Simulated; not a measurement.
# Cr2O8Nd2, PBE: a self-consistent calculation at fixed positions

Program: an electronic-structure code (development build), plane waves with its own PAW datasets. The cell is strained, with displaced atoms. It was generated, and needn't be a real material.

## Input

Lengths are in Å, energies in eV and positions fractional. Keys for the starting density, mixing and convergence are left out.

```yaml
crystal:
  lattice:
    - [-3.5804, 3.582853, 3.123521]
    - [3.586683, -3.582376, 3.130155]
    - [3.580086, 3.582062, -3.122976]
  atoms:
    - { symbol: Cr, position: [0.622376, 0.37339, 0.251597] }
    - { symbol: Cr, position: [0.372306, 0.632705, 0.740698] }
    - { symbol: O, position: [0.63016, 0.202718, 0.428122] }
    - { symbol: O, position: [0.205901, 0.287656, 0.574787] }
    - { symbol: O, position: [0.297255, 0.218807, 0.079918] }
    - { symbol: O, position: [0.215302, 0.638168, 0.918758] }
    - { symbol: O, position: [0.361167, 0.795511, 0.569137] }
    - { symbol: O, position: [0.799651, 0.378202, 0.081363] }
    - { symbol: O, position: [0.714443, 0.797244, 0.931159] }
    - { symbol: O, position: [0.784045, 0.709579, 0.42408] }
    - { symbol: Nd, position: [0.86768, 0.11688, 0.74541] }
    - { symbol: Nd, position: [0.126136, 0.876597, 0.246233] }
kpoints:
  mp_grid: { grid: [4, 4, 4], shift: [0.5, 0.5, 0.5] }
magnetization:
  spin_polarized: false
scf:
  occupations: { method: fermi_dirac }
  lower_state_search: "off"
hamiltonian:
  pseudopotentials: { kind: paw }
  xc: pbe
basis:
  ecutwfc: 420
```

## Result

- Free energy: -25963.7843 eV per cell, -2163.6487 eV per atom (its zero depends on the PAW datasets)
- Energy extrapolated to zero smearing: -25963.2154 eV per cell
- Valence electrons: 104
- k-points at the start of the run: 32
- Spin: not polarised

Electrons near each atom are the smooth valence density's integral over a sphere (radii in Å: Cr 1.40, O 0.95, Nd 1.40). The spheres may overlap, only waves up to 11 Å⁻¹ are summed, and the values aren't ionic charges.

| Atom | Electrons |
|---|---|
| Cr 1 | 17.47 |
| Cr 2 | 17.39 |
| O 3 | 5.78 |
| O 4 | 5.78 |
| O 5 | 5.87 |
| O 6 | 5.82 |
| O 7 | 5.84 |
| O 8 | 5.78 |
| O 9 | 5.78 |
| O 10 | 5.81 |
| Nd 11 | 11.58 |
| Nd 12 | 11.59 |

Long-wave Fourier components of the smooth valence density, as its integral over the cell times exp(-iG·r), in electrons:

| h k l | d, Å | Re | Im |
|---|---|---|---|
| 1 -1 0 | 5.067 | -0.98 | 0.08 |
| 0 0 1 | 5.067 | -1.18 | -0.49 |
| 0 1 0 | 4.717 | -5.65 | 0.82 |
| 1 0 0 | 4.712 | -7.15 | -0.10 |
| 0 1 -1 | 4.711 | 7.29 | -0.61 |
| 1 0 -1 | 4.707 | -5.90 | 0.03 |
| 1 -1 -1 | 3.583 | 45.0 | 0.26 |
| 1 -1 1 | 3.583 | -44.0 | -1.81 |
| 1 1 -1 | 3.127 | -0.20 | -0.20 |
| 1 -2 0 | 2.854 | 14.4 | 1.70 |
| 0 1 1 | 2.854 | -14.4 | 0.93 |
| 1 0 1 | 2.853 | 14.3 | 0.62 |
| 1 -2 1 | 2.853 | 13.7 | 1.34 |
| 2 -1 0 | 2.851 | 13.7 | 1.30 |

This state isn't known to be the ground state.
